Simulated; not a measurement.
# Dy4Se8Rb2Ru2, r2SCAN: a self-consistent calculation at fixed positions

Program: an electronic-structure code (development build), plane waves with its own PAW datasets. The cell is a known structure type with other elements put in, at an estimated volume. It was generated, and needn't be a real material.

## Input

Lengths are in Å, energies in eV and positions fractional. Keys for the starting density, mixing and convergence are left out.

```yaml
crystal:
  lattice:
    - [4.076179, 0.0, 0.0]
    - [2.03809, -6.960355, 0.0]
    - [0.0, 0.0, -14.126313]
  atoms:
    - { symbol: Dy, position: [0.36583, 0.26834, 0.93691] }
    - { symbol: Dy, position: [0.63417, 0.73166, 0.43691] }
    - { symbol: Dy, position: [0.63417, 0.73166, 0.06309] }
    - { symbol: Dy, position: [0.36583, 0.26834, 0.56309] }
    - { symbol: Se, position: [0.0, 0.0, 0.0] }
    - { symbol: Se, position: [0.0, 0.0, 0.5] }
    - { symbol: Rb, position: [0.11032, 0.77936, 0.75] }
    - { symbol: Rb, position: [0.88968, 0.22064, 0.25] }
    - { symbol: Se, position: [0.43042, 0.13916, 0.75] }
    - { symbol: Se, position: [0.56958, 0.86084, 0.25] }
    - { symbol: Se, position: [0.26343, 0.47314, 0.39051] }
    - { symbol: Se, position: [0.73657, 0.52686, 0.89051] }
    - { symbol: Se, position: [0.73657, 0.52686, 0.60949] }
    - { symbol: Se, position: [0.26343, 0.47314, 0.10949] }
    - { symbol: Ru, position: [0.8366, 0.3268, 0.75] }
    - { symbol: Ru, position: [0.1634, 0.6732, 0.25] }
kpoints:
  mp_grid: { grid: [5, 3, 2], shift: [0.0, 0.0, 0.5] }
magnetization:
  spin_polarized: false
scf:
  occupations: { method: fermi_dirac, width: 0.0599 }
  lower_state_search: standard
hamiltonian:
  pseudopotentials: { kind: paw }
  xc: r2scan
basis:
  ecutwfc: 500
```

## Result

- Free energy: -104639.5075 eV per cell, -6539.9692 eV per atom (its zero depends on the PAW datasets)
- Energy extrapolated to zero smearing: -104639.2518 eV per cell
- Valence electrons: 258
- k-points at the start of the run: 8
- Spin: not polarised

Electrons near each atom are the smooth valence density's integral over a sphere (radii in Å: Dy 1.40, Se 1.40, Rb 1.40, Ru 1.40). The spheres may overlap, only waves up to 11 Å⁻¹ are summed, and the values aren't ionic charges.

| Atom | Electrons |
|---|---|
| Dy 1 | 17.84 |
| Dy 2 | 17.84 |
| Dy 3 | 17.84 |
| Dy 4 | 17.84 |
| Se 5 | 15.14 |
| Se 6 | 15.14 |
| Rb 7 | 7.51 |
| Rb 8 | 7.51 |
| Se 9 | 15.33 |
| Se 10 | 15.33 |
| Se 11 | 15.28 |
| Se 12 | 15.28 |
| Se 13 | 15.28 |
| Se 14 | 15.28 |
| Ru 15 | 15.26 |
| Ru 16 | 15.26 |

Long-wave Fourier components of the smooth valence density, as its integral over the cell times exp(-iG·r), in electrons:

| h k l | d, Å | Re | Im |
|---|---|---|---|
| 0 0 2 | 7.063 | 18.0 | 0.00 |
| 0 1 0 | 6.960 | -28.6 | 0.00 |
| 0 1 1 | 6.244 | 53.5 | 0.00 |
| 0 1 -1 | 6.244 | -53.5 | 0.00 |
| 0 1 2 | 4.958 | 3.97 | 0.00 |
| 0 1 -2 | 4.958 | 3.97 | 0.00 |
| 1 0 0 | 3.912 | -20.2 | 0.00 |
| 1 1 0 | 3.912 | -20.2 | 0.00 |
| 0 1 3 | 3.900 | 17.6 | 0.00 |
| 0 1 -3 | 3.900 | -17.6 | 0.00 |
| 1 0 1 | 3.770 | -17.0 | 0.00 |
| 1 0 -1 | 3.770 | 17.0 | 0.00 |
| 1 1 1 | 3.770 | 17.0 | 0.00 |
| 1 1 -1 | 3.770 | -17.0 | 0.00 |

This state isn't known to be the ground state.
